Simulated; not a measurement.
# Pr2Fe2Si4, a composed functional +U: a self-consistent calculation at fixed positions

Program: an electronic-structure code (development build), plane waves with its own PAW datasets. The cell matches entry 1008441 of the Crystallography Open Database, at 1.026 times its volume per atom.

## Input

Lengths are in Å, energies in eV and positions fractional. Keys for the starting density, mixing and convergence are left out.

```yaml
crystal:
  lattice:
    - [2.06926289, 8.59377035, 0.0]
    - [2.06926289, -8.59377035, 0.0]
    - [0.0, 0.0, -4.0507725]
  atoms:
    - { symbol: Pr, position: [0.1039, 0.8961, 0.75] }
    - { symbol: Pr, position: [0.8961, 0.1039, 0.25] }
    - { symbol: Fe, position: [0.7507, 0.2493, 0.75] }
    - { symbol: Fe, position: [0.2493, 0.7507, 0.25] }
    - { symbol: Si, position: [0.4642, 0.5358, 0.75] }
    - { symbol: Si, position: [0.5358, 0.4642, 0.25] }
    - { symbol: Si, position: [0.32, 0.68, 0.75] }
    - { symbol: Si, position: [0.68, 0.32, 0.25] }
kpoints:
  mp_grid: { grid: [5, 5, 5], shift: [0.0, 0.0, 0.5] }
magnetization:
  spin_polarized: false
scf:
  occupations: { method: fermi_dirac }
hamiltonian:
  pseudopotentials: { kind: paw }
  xc: { exchange: { rpbe: 0.55, pbe: 0.45 }, correlation: pbesol }
  hubbard:
    projectors: all-electron-ortho-atomic
    sites: [{ species: Pr, l: f, u_eff: 4.02 }]
basis:
  ecutwfc: 420
```

## Result

- Free energy: -25437.7396 eV per cell, -3179.7174 eV per atom (its zero depends on the PAW datasets)
- Energy extrapolated to zero smearing: -25437.6230 eV per cell
- Valence electrons: 74
- k-points at the start of the run: 27
- Spin: not polarised

Electrons near each atom are the smooth valence density's integral over a sphere (radii in Å: Pr 1.40, Fe 1.40, Si 1.40). The spheres may overlap, only waves up to 11 Å⁻¹ are summed, and the values aren't ionic charges.

| Atom | Electrons |
|---|---|
| Pr 1 | 10.43 |
| Pr 2 | 10.43 |
| Fe 3 | 15.89 |
| Fe 4 | 15.89 |
| Si 5 | 3.56 |
| Si 6 | 3.56 |
| Si 7 | 3.67 |
| Si 8 | 3.67 |

Eigenvalues of the Hubbard occupation matrices (for one spin):

- Pr 1 4f: 0.01 0.01 0.01 0.01 0.01 0.02 0.98
- Pr 2 4f: 0.01 0.01 0.01 0.01 0.01 0.02 0.98

Long-wave Fourier components of the smooth valence density, as its integral over the cell times exp(-iG·r), in electrons:

| h k l | d, Å | Re | Im |
|---|---|---|---|
| 1 -1 0 | 8.594 | -22.8 | 0.00 |
| 2 -2 0 | 4.297 | 14.6 | 0.00 |
| 0 1 0 | 4.024 | 7.02 | 0.00 |
| 1 0 0 | 4.024 | 7.02 | 0.00 |
| 1 -1 1 | 3.664 | 9.36 | 0.00 |
| 1 -1 -1 | 3.664 | -9.36 | 0.00 |
| 1 -2 0 | 3.355 | -4.63 | 0.00 |
| 2 -1 0 | 3.355 | -4.63 | 0.00 |
| 2 -2 1 | 2.947 | 6.22 | 0.00 |
| 2 -2 -1 | 2.947 | -6.22 | 0.00 |
| 3 -3 0 | 2.865 | -27.5 | 0.00 |
| 0 1 1 | 2.855 | 13.9 | 0.00 |
| 0 1 -1 | 2.855 | -13.9 | 0.00 |
| 1 0 1 | 2.855 | -13.9 | 0.00 |

This state isn't known to be the ground state.
